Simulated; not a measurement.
# Li4Sn2Zn2, HSE06: a self-consistent calculation at fixed positions

Program: an electronic-structure code (development build), plane waves with its own PAW datasets. The cell is strained, with displaced atoms. It was generated, and needn't be a real material.

## Input

Lengths are in Å, energies in eV and positions fractional. Keys for the starting density, mixing and convergence are left out.

```yaml
crystal:
  lattice:
    - [-3.438138, 6.73299, 3.262039]
    - [3.394711, 4.6e-05, 3.21852]
    - [3.375026, 3.325073, 0.019731]
  atoms:
    - { symbol: Li, position: [0.123292, 0.371658, 0.28614] }
    - { symbol: Li, position: [0.619749, 0.881019, 0.24255] }
    - { symbol: Li, position: [0.389345, 0.100687, 0.776502] }
    - { symbol: Li, position: [0.882283, 0.602114, 0.758286] }
    - { symbol: Sn, position: [0.991333, 0.967324, 0.006917] }
    - { symbol: Sn, position: [0.512888, 0.509874, 0.988765] }
    - { symbol: Zn, position: [0.224845, 0.747733, 0.538655] }
    - { symbol: Zn, position: [0.746174, 0.204319, 0.521874] }
kpoints:
  mp_grid: { grid: [1, 3, 3], shift: [0, 0, 0] }
magnetization:
  spin_polarized: false
scf:
  occupations: { method: fermi_dirac }
hamiltonian:
  pseudopotentials: { kind: paw }
  xc: hse06
basis:
  ecutwfc: 420
```

## Result

The hybrid ran on the mesh above. Its free energy and density were then corrected to a 3×5×5 mesh, by adding the change that a PBE run showed between the two meshes.

- Free energy: -19515.4732 eV per cell, -2439.4341 eV per atom (its zero depends on the PAW datasets)
- Valence electrons: 64
- k-points at the start of the run: 5
- Spin: not polarised

Electrons near each atom are the smooth valence density's integral over a sphere (radii in Å: Li 1.40, Sn 1.40, Zn 1.40). The spheres may overlap, only waves up to 11 Å⁻¹ are summed, and the values aren't ionic charges.

| Atom | Electrons |
|---|---|
| Li 1 | 2.74 |
| Li 2 | 2.77 |
| Li 3 | 2.71 |
| Li 4 | 2.80 |
| Sn 5 | 12.23 |
| Sn 6 | 12.22 |
| Zn 7 | 10.95 |
| Zn 8 | 10.97 |

Long-wave Fourier components of the smooth valence density, as its integral over the cell times exp(-iG·r), in electrons:

| h k l | d, Å | Re | Im |
|---|---|---|---|
| 1 0 0 | 7.727 | 1.40 | 1.91 |
| 0 1 1 | 4.060 | -3.24 | 1.83 |
| 1 0 1 | 3.998 | -1.01 | 0.54 |
| 0 1 0 | 3.904 | 2.49 | 2.96 |
| 2 0 0 | 3.864 | 1.80 | -3.99 |
| 1 1 1 | 3.832 | 0.81 | 0.39 |
| 1 -1 0 | 3.829 | -0.09 | -0.46 |
| 0 0 1 | 3.800 | 1.04 | 3.86 |
| 1 -1 -1 | 3.396 | 27.3 | 0.45 |
| 2 0 1 | 3.345 | 27.8 | 0.78 |
| 1 1 0 | 3.219 | 26.1 | 4.84 |
| 2 -1 0 | 3.096 | -4.26 | -0.18 |
| 2 1 1 | 3.028 | 1.32 | 3.47 |
| 1 0 -1 | 3.023 | -2.37 | 1.68 |

This state isn't known to be the ground state.
